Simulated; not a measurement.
# K2H2Bi4, Hartree-Fock: a self-consistent calculation at fixed positions

Program: an electronic-structure code (development build), plane waves with its own PAW datasets. The cell is a known structure type with other elements put in, at an estimated volume. It was generated, and needn't be a real material.

## Input

Lengths are in Å, energies in eV and positions fractional. Keys for the starting density, mixing and convergence are left out.

```yaml
crystal:
  lattice:
    - [-3.320189, 3.320189, 3.987741]
    - [3.320189, -3.320189, 3.987741]
    - [3.320189, 3.320189, -3.987741]
  atoms:
    - { symbol: K, position: [0.0, 0.0, 0.0] }
    - { symbol: K, position: [0.5, 0.5, 0.0] }
    - { symbol: H, position: [0.5, 0.0, 0.5] }
    - { symbol: H, position: [0.0, 0.5, 0.5] }
    - { symbol: Bi, position: [0.6408, 0.1408, 0.7816] }
    - { symbol: Bi, position: [0.1408, 0.3592, 0.5] }
    - { symbol: Bi, position: [0.3592, 0.8592, 0.2184] }
    - { symbol: Bi, position: [0.8592, 0.6408, 0.5] }
kpoints:
  mp_grid: { grid: [2, 2, 2], shift: [0, 0, 0] }
magnetization:
  spin_polarized: false
scf:
  occupations: { method: methfessel_paxton, width: 0.0251 }
hamiltonian:
  pseudopotentials: { kind: paw }
  xc: hf
basis:
  ecutwfc: 420
```

## Result

The hybrid ran on the mesh above. Its free energy and density were then corrected to a 4×4×4 mesh, by adding the change that a PBE run showed between the two meshes.

- Free energy: -52079.4055 eV per cell, -6509.9257 eV per atom (its zero depends on the PAW datasets)
- Valence electrons: 80
- k-points at the start of the run: 4
- Spin: not polarised

Electrons near each atom are the smooth valence density's integral over a sphere (radii in Å: K 1.40, H 0.66, Bi 1.40). The spheres may overlap, only waves up to 11 Å⁻¹ are summed, and the values aren't ionic charges.

| Atom | Electrons |
|---|---|
| K 1 | 8.43 |
| K 2 | 8.43 |
| H 3 | 1.44 |
| H 4 | 1.44 |
| Bi 5 | 13.57 |
| Bi 6 | 13.57 |
| Bi 7 | 13.57 |
| Bi 8 | 13.57 |

Long-wave Fourier components of the smooth valence density, as its integral over the cell times exp(-iG·r), in electrons:

| h k l | d, Å | Re | Im |
|---|---|---|---|
| 0 0 1 | 4.696 | -6.37 | 0.00 |
| 1 -1 0 | 4.696 | -6.37 | 0.00 |
| 1 1 -1 | 3.988 | 54.1 | 0.00 |
| 1 -1 1 | 3.320 | 4.89 | 0.00 |
| 1 -1 -1 | 3.320 | 4.89 | 0.00 |
| 0 2 -1 | 3.039 | -3.90 | 0.00 |
| 1 1 0 | 3.039 | -3.90 | 0.00 |
| 1 1 -2 | 3.039 | -3.90 | 0.00 |
| 2 0 -1 | 3.039 | -3.90 | 0.00 |
| 0 1 1 | 2.783 | 22.2 | 0.00 |
| 0 1 -2 | 2.783 | -22.2 | 0.00 |
| 1 0 1 | 2.783 | -22.2 | 0.00 |
| 1 0 -2 | 2.783 | 22.2 | 0.00 |
| 1 -2 0 | 2.783 | -22.2 | 0.00 |

This state isn't known to be the ground state.
